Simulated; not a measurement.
# Cs2SbAgCl6, PBE: a self-consistent calculation at fixed positions

Program: an electronic-structure code (development build), plane waves with its own PAW datasets. The cell is a slab in vacuum. It was generated, and needn't be a real material.

## Input

Lengths are in Å, energies in eV and positions fractional. Keys for the starting density, mixing and convergence are left out.

```yaml
crystal:
  lattice:
    - [7.243309, 0.0, 0.0]
    - [3.883682, -6.51287, 0.0]
    - [0.0, 0.0, 16.873714]
  atoms:
    - { symbol: Cs, position: [0.38492, 0.390061, 0.138662] }
    - { symbol: Cs, position: [0.037153, 0.094252, 0.324017] }
    - { symbol: Sb, position: [0.029138, 0.050168, 0.045793] }
    - { symbol: Ag, position: [0.708645, 0.734346, 0.233403] }
    - { symbol: Cl, position: [0.382707, 0.900431, 0.133204] }
    - { symbol: Cl, position: [0.901566, 0.386275, 0.130071] }
    - { symbol: Cl, position: [0.047987, 0.57047, 0.33041] }
    - { symbol: Cl, position: [0.535681, 0.082531, 0.318114] }
    - { symbol: Cl, position: [0.545375, 0.583859, 0.32743] }
    - { symbol: Cl, position: [0.872036, 0.895395, 0.134672] }
kpoints:
  mp_grid: { grid: [3, 3, 1], shift: [0.5, 0.5, 0.0] }
magnetization:
  spin_polarized: false
scf:
  occupations: { method: fermi_dirac }
  lower_state_search: "off"
hamiltonian:
  pseudopotentials: { kind: paw }
  xc: pbe
basis:
  ecutwfc: 420
```

## Result

- Free energy: -31902.8806 eV per cell, -3190.2881 eV per atom (its zero depends on the PAW datasets)
- Energy extrapolated to zero smearing: -31902.7929 eV per cell
- Valence electrons: 94
- k-points at the start of the run: 5
- Spin: not polarised

Electrons near each atom are the smooth valence density's integral over a sphere (radii in Å: Cs 1.40, Sb 1.40, Ag 1.40, Cl 1.28). The spheres may overlap, only waves up to 11 Å⁻¹ are summed, and the values aren't ionic charges.

| Atom | Electrons |
|---|---|
| Cs 1 | 6.67 |
| Cs 2 | 6.68 |
| Sb 3 | 12.84 |
| Ag 4 | 17.86 |
| Cl 5 | 6.15 |
| Cl 6 | 6.14 |
| Cl 7 | 6.09 |
| Cl 8 | 6.12 |
| Cl 9 | 6.13 |
| Cl 10 | 6.17 |

Long-wave Fourier components of the smooth valence density, as its integral over the cell times exp(-iG·r), in electrons:

| h k l | d, Å | Re | Im |
|---|---|---|---|
| 0 0 1 | 16.874 | 21.8 | -70.8 |
| 0 0 2 | 8.437 | -25.2 | -15.8 |
| 0 1 0 | 6.513 | 10.5 | 11.0 |
| 1 1 0 | 6.437 | -6.03 | -12.4 |
| 1 0 0 | 6.221 | 8.15 | 13.3 |
| 0 1 1 | 6.076 | 25.7 | -4.36 |
| 0 1 -1 | 6.076 | -1.89 | -0.49 |
| 1 1 1 | 6.014 | 0.75 | 7.75 |
| 1 1 -1 | 6.014 | 16.0 | -19.3 |
| 1 0 1 | 5.837 | 25.6 | 0.49 |
| 1 0 -1 | 5.837 | -3.81 | -1.54 |
| 0 0 3 | 5.625 | 7.25 | -3.48 |
| 0 1 2 | 5.155 | 11.3 | -24.5 |
| 0 1 -2 | 5.155 | 9.55 | -10.9 |

This state isn't known to be the ground state.
